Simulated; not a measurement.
# Fe4Sb8, PBE: a self-consistent calculation at fixed positions

Program: an electronic-structure code (development build), plane waves with its own PAW datasets. The cell is a slab in vacuum. It was generated, and needn't be a real material.

## Input

Lengths are in Å, energies in eV and positions fractional. Keys for the starting density, mixing and convergence are left out.

```yaml
crystal:
  lattice:
    - [7.151522, 0.0, 0.0]
    - [0.095869, 5.843864, 0.0]
    - [0.0, 0.0, 14.172484]
  atoms:
    - { symbol: Fe, position: [0.091151, 0.990146, 0.082038] }
    - { symbol: Fe, position: [0.300399, 0.976728, 0.289822] }
    - { symbol: Fe, position: [0.606193, 0.478746, 0.08289] }
    - { symbol: Fe, position: [0.839763, 0.489749, 0.302466] }
    - { symbol: Sb, position: [0.82403, 0.181709, 0.177241] }
    - { symbol: Sb, position: [0.028838, 0.172712, 0.373673] }
    - { symbol: Sb, position: [0.357808, 0.826563, 0.055411] }
    - { symbol: Sb, position: [0.589725, 0.826106, 0.221197] }
    - { symbol: Sb, position: [0.34445, 0.31136, 0.174843] }
    - { symbol: Sb, position: [0.522961, 0.31372, 0.353405] }
    - { symbol: Sb, position: [0.86446, 0.720532, 0.018523] }
    - { symbol: Sb, position: [0.108445, 0.705045, 0.232013] }
kpoints:
  mp_grid: { grid: [3, 3, 1], shift: [0.5, 0.0, 0.0] }
magnetization:
  spin_polarized: false
scf:
  occupations: { method: fermi_dirac }
  lower_state_search: "off"
hamiltonian:
  pseudopotentials: { kind: paw }
  xc: pbe
basis:
  ecutwfc: 420
```

## Result

- Free energy: -69789.2654 eV per cell, -5815.7721 eV per atom (its zero depends on the PAW datasets)
- Energy extrapolated to zero smearing: -69788.9909 eV per cell
- Valence electrons: 184
- k-points at the start of the run: 5
- Spin: not polarised

Electrons near each atom are the smooth valence density's integral over a sphere (radii in Å: Fe 1.40, Sb 1.40). The spheres may overlap, only waves up to 11 Å⁻¹ are summed, and the values aren't ionic charges.

| Atom | Electrons |
|---|---|
| Fe 1 | 16.05 |
| Fe 2 | 16.07 |
| Fe 3 | 15.62 |
| Fe 4 | 15.72 |
| Sb 5 | 13.21 |
| Sb 6 | 13.07 |
| Sb 7 | 13.29 |
| Sb 8 | 13.22 |
| Sb 9 | 13.21 |
| Sb 10 | 13.05 |
| Sb 11 | 13.07 |
| Sb 12 | 13.30 |

Long-wave Fourier components of the smooth valence density, as its integral over the cell times exp(-iG·r), in electrons:

| h k l | d, Å | Re | Im |
|---|---|---|---|
| 0 0 1 | 14.172 | 44.7 | -129 |
| 1 0 0 | 7.151 | 2.17 | -1.69 |
| 0 0 2 | 7.086 | -31.9 | -24.0 |
| 1 0 1 | 6.384 | -6.73 | 3.25 |
| 1 0 -1 | 6.384 | 1.65 | 0.13 |
| 0 1 0 | 5.844 | 7.30 | 1.12 |
| 0 1 1 | 5.403 | -4.73 | 24.2 |
| 0 1 -1 | 5.403 | 12.8 | 33.7 |
| 1 0 2 | 5.033 | 2.15 | 12.6 |
| 1 0 -2 | 5.033 | 6.63 | -3.24 |
| 0 0 3 | 4.724 | 24.5 | -11.2 |
| 1 1 0 | 4.562 | 18.7 | -31.1 |
| 0 1 2 | 4.508 | 17.5 | 7.50 |
| 0 1 -2 | 4.508 | -17.4 | 17.8 |

This state isn't known to be the ground state.
